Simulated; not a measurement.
# Os2Mo5, PBEsol: a self-consistent calculation at fixed positions

Program: an electronic-structure code (development build), plane waves with its own PAW datasets. The cell is a crystal's, with a point defect. It was generated, and needn't be a real material.

## Input

Lengths are in Å, energies in eV and positions fractional. Keys for the starting density, mixing and convergence are left out.

```yaml
crystal:
  lattice:
    - [4.91496, -0.01222, -0.010886]
    - [-0.01222, 4.915587, -0.008791]
    - [-0.010886, -0.008791, 4.899491]
  atoms:
    - { symbol: Os, position: [0.997214, 0.990159, 0.994484] }
    - { symbol: Os, position: [0.545073, 0.488766, 0.488579] }
    - { symbol: Mo, position: [0.261583, 0.020365, 0.516605] }
    - { symbol: Mo, position: [0.498517, 0.721869, 0.002796] }
    - { symbol: Mo, position: [0.774124, 0.965938, 0.52171] }
    - { symbol: Mo, position: [0.474858, 0.236186, 0.976651] }
    - { symbol: Mo, position: [0.9968, 0.51177, 0.252224] }
kpoints:
  mp_grid: { grid: [4, 4, 4], shift: [0.5, 0.5, 0.0] }
magnetization:
  spin_polarized: false
scf:
  occupations: { method: fermi_dirac }
  lower_state_search: "off"
hamiltonian:
  pseudopotentials: { kind: paw }
  xc: pbesol
basis:
  ecutwfc: 420
```

## Result

- Free energy: -46986.1575 eV per cell, -6712.3082 eV per atom (its zero depends on the PAW datasets)
- Energy extrapolated to zero smearing: -46986.0576 eV per cell
- Valence electrons: 102
- k-points at the start of the run: 32
- Spin: not polarised

Electrons near each atom are the smooth valence density's integral over a sphere (radii in Å: Os 1.40, Mo 1.40). The spheres may overlap, only waves up to 11 Å⁻¹ are summed, and the values aren't ionic charges.

| Atom | Electrons |
|---|---|
| Os 1 | 15.02 |
| Os 2 | 15.06 |
| Mo 3 | 12.96 |
| Mo 4 | 12.97 |
| Mo 5 | 13.05 |
| Mo 6 | 13.01 |
| Mo 7 | 12.62 |

Long-wave Fourier components of the smooth valence density, as its integral over the cell times exp(-iG·r), in electrons:

| h k l | d, Å | Re | Im |
|---|---|---|---|
| 0 1 0 | 4.915 | 9.69 | 1.50 |
| 1 0 0 | 4.915 | -9.46 | 2.09 |
| 0 0 1 | 4.899 | -0.08 | -7.27 |
| 1 -1 0 | 3.484 | 17.1 | -5.61 |
| 1 0 -1 | 3.478 | 1.65 | 4.59 |
| 0 1 -1 | 3.476 | 0.78 | -11.5 |
| 1 1 0 | 3.467 | 8.79 | -0.84 |
| 0 1 1 | 3.464 | 4.59 | 12.7 |
| 1 0 1 | 3.462 | 2.32 | -12.7 |
| 1 -1 -1 | 2.840 | -0.72 | -4.20 |
| 1 -1 1 | 2.839 | -0.51 | 10.3 |
| 1 1 -1 | 2.838 | 2.95 | -4.09 |
| 1 1 1 | 2.822 | 0.59 | 8.42 |
| 0 2 0 | 2.458 | 19.8 | -1.18 |

This state isn't known to be the ground state.
